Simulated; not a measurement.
# Ga3Mg3La3, r2SCAN: a self-consistent calculation at fixed positions

Program: an electronic-structure code (development build), plane waves with its own PAW datasets. The cell is a known structure type with other elements put in, at an estimated volume. It was generated, and needn't be a real material.

## Input

Lengths are in Å, energies in eV and positions fractional. Keys for the starting density, mixing and convergence are left out.

```yaml
crystal:
  lattice:
    - [3.761913, 6.515821, 0.0]
    - [-3.761913, 6.515821, 0.0]
    - [0.0, 0.0, 4.546082]
  atoms:
    - { symbol: Ga, position: [0.0, 0.0, 0.0] }
    - { symbol: Ga, position: [0.3333, 0.3334, 0.5] }
    - { symbol: Ga, position: [0.6667, 0.6666, 0.5] }
    - { symbol: Mg, position: [0.7572, 0.2428, 0.5] }
    - { symbol: Mg, position: [0.2428, 0.0, 0.5] }
    - { symbol: Mg, position: [0.0, 0.7572, 0.5] }
    - { symbol: La, position: [0.4224, 0.5776, 0.0] }
    - { symbol: La, position: [0.5776, 0.0, 0.0] }
    - { symbol: La, position: [0.0, 0.4224, 0.0] }
kpoints:
  mp_grid: { grid: [3, 3, 4], shift: [0.0, 0.0, 0.5] }
magnetization:
  spin_polarized: false
scf:
  occupations: { method: fermi_dirac, width: 0.0127 }
  lower_state_search: "off"
hamiltonian:
  pseudopotentials: { kind: paw }
  xc: r2scan
basis:
  ecutwfc: 500
```

## Result

- Free energy: -35948.9635 eV per cell, -3994.3293 eV per atom (its zero depends on the PAW datasets)
- Energy extrapolated to zero smearing: -35948.9633 eV per cell
- Valence electrons: 102
- k-points at the start of the run: 8
- Spin: not polarised

Electrons near each atom are the smooth valence density's integral over a sphere (radii in Å: Ga 1.40, Mg 1.40, La 1.40). The spheres may overlap, only waves up to 11 Å⁻¹ are summed, and the values aren't ionic charges.

| Atom | Electrons |
|---|---|
| Ga 1 | 12.08 |
| Ga 2 | 12.13 |
| Ga 3 | 12.13 |
| Mg 4 | 8.93 |
| Mg 5 | 8.93 |
| Mg 6 | 8.93 |
| La 7 | 8.22 |
| La 8 | 8.22 |
| La 9 | 8.22 |

Long-wave Fourier components of the smooth valence density, as its integral over the cell times exp(-iG·r), in electrons:

| h k l | d, Å | Re | Im |
|---|---|---|---|
| 0 1 0 | 6.516 | 3.22 | 0.00 |
| 1 0 0 | 6.516 | 3.24 | 0.00 |
| 1 1 0 | 6.516 | 3.24 | 0.00 |
| 0 0 1 | 4.546 | -15.8 | 0.00 |
| 1 2 0 | 3.762 | 17.2 | -5.13 |
| 1 -1 0 | 3.762 | 17.2 | -5.13 |
| 2 1 0 | 3.762 | 17.2 | 5.13 |
| 0 1 1 | 3.728 | 7.76 | 0.00 |
| 0 1 -1 | 3.728 | 7.76 | 0.00 |
| 1 0 1 | 3.728 | 7.75 | 0.00 |
| 1 0 -1 | 3.728 | 7.75 | 0.00 |
| 1 1 1 | 3.728 | 7.75 | 0.00 |
| 1 1 -1 | 3.728 | 7.75 | 0.00 |
| 0 2 0 | 3.258 | 2.18 | 0.00 |

This state isn't known to be the ground state.
